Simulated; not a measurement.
# TmMn6Ge6, a composed functional: a self-consistent calculation at fixed positions

Program: an electronic-structure code (development build), plane waves with its own PAW datasets. The cell is strained, with displaced atoms. It was generated, and needn't be a real material.

## Input

Lengths are in Å, energies in eV and positions fractional. Keys for the starting density, mixing and convergence are left out.

```yaml
crystal:
  lattice:
    - [2.68261, 4.360338, -0.00476]
    - [-2.476963, 4.241608, -0.126273]
    - [0.190041, -0.118317, 8.069593]
  atoms:
    - { symbol: Tm, position: [0.003901, 0.021324, 0.010304] }
    - { symbol: Mn, position: [0.502496, 0.517361, 0.289728] }
    - { symbol: Mn, position: [0.456241, 0.005549, 0.246339] }
    - { symbol: Mn, position: [0.9834, 0.544881, 0.231669] }
    - { symbol: Mn, position: [0.015414, 0.48385, 0.734142] }
    - { symbol: Mn, position: [0.475849, 0.027761, 0.730527] }
    - { symbol: Mn, position: [0.525549, 0.432701, 0.763269] }
    - { symbol: Ge, position: [0.342295, 0.33317, 0.491526] }
    - { symbol: Ge, position: [0.675967, 0.652695, 0.495123] }
    - { symbol: Ge, position: [0.261494, 0.372851, 0.972725] }
    - { symbol: Ge, position: [0.672477, 0.736526, 0.007943] }
    - { symbol: Ge, position: [0.999129, 0.981786, 0.349208] }
    - { symbol: Ge, position: [0.991856, 0.995471, 0.659353] }
kpoints:
  mp_grid: { grid: [4, 4, 3], shift: [0.0, 0.0, 0.0] }
magnetization:
  spin_polarized: false
scf:
  occupations: { method: fermi_dirac }
  lower_state_search: "off"
hamiltonian:
  pseudopotentials: { kind: paw }
  xc:
    exchange: { pbe: { weight: 1.0, kappa: 0.553, mu: 0.2346 } }
    correlation: { pbe: { weight: 1.0, beta: 0.0887 } }
basis:
  ecutwfc: 420
```

## Result

- Free energy: -62036.9328 eV per cell, -4772.0718 eV per atom (its zero depends on the PAW datasets)
- Energy extrapolated to zero smearing: -62036.5131 eV per cell
- Valence electrons: 197
- k-points at the start of the run: 26
- Spin: not polarised

Electrons near each atom are the smooth valence density's integral over a sphere (radii in Å: Tm 1.40, Mn 1.40, Ge 1.40). The spheres may overlap, only waves up to 11 Å⁻¹ are summed, and the values aren't ionic charges.

| Atom | Electrons |
|---|---|
| Tm 1 | 21.16 |
| Mn 2 | 15.25 |
| Mn 3 | 15.10 |
| Mn 4 | 15.07 |
| Mn 5 | 15.15 |
| Mn 6 | 15.25 |
| Mn 7 | 15.14 |
| Ge 8 | 13.47 |
| Ge 9 | 13.49 |
| Ge 10 | 13.60 |
| Ge 11 | 13.41 |
| Ge 12 | 13.29 |
| Ge 13 | 13.24 |

Long-wave Fourier components of the smooth valence density, as its integral over the cell times exp(-iG·r), in electrons:

| h k l | d, Å | Re | Im |
|---|---|---|---|
| 0 0 1 | 8.060 | 3.07 | -0.22 |
| 1 0 0 | 4.514 | -0.14 | -3.53 |
| 0 1 0 | 4.327 | -3.22 | -2.35 |
| 1 1 0 | 4.296 | -11.4 | 2.98 |
| 0 0 2 | 4.030 | -16.5 | 1.77 |
| 1 0 1 | 3.982 | 15.1 | -2.63 |
| 0 1 -1 | 3.905 | -5.17 | 2.00 |
| 1 0 -1 | 3.896 | 13.0 | -1.40 |
| 1 1 -1 | 3.842 | 4.99 | 0.36 |
| 1 1 1 | 3.742 | -8.58 | -2.81 |
| 0 1 1 | 3.726 | 23.7 | -1.14 |
| 1 0 2 | 3.045 | 16.9 | -8.74 |
| 0 1 -2 | 3.036 | 6.15 | 13.8 |
| 1 1 -2 | 2.986 | 10.3 | -13.0 |

This state isn't known to be the ground state.
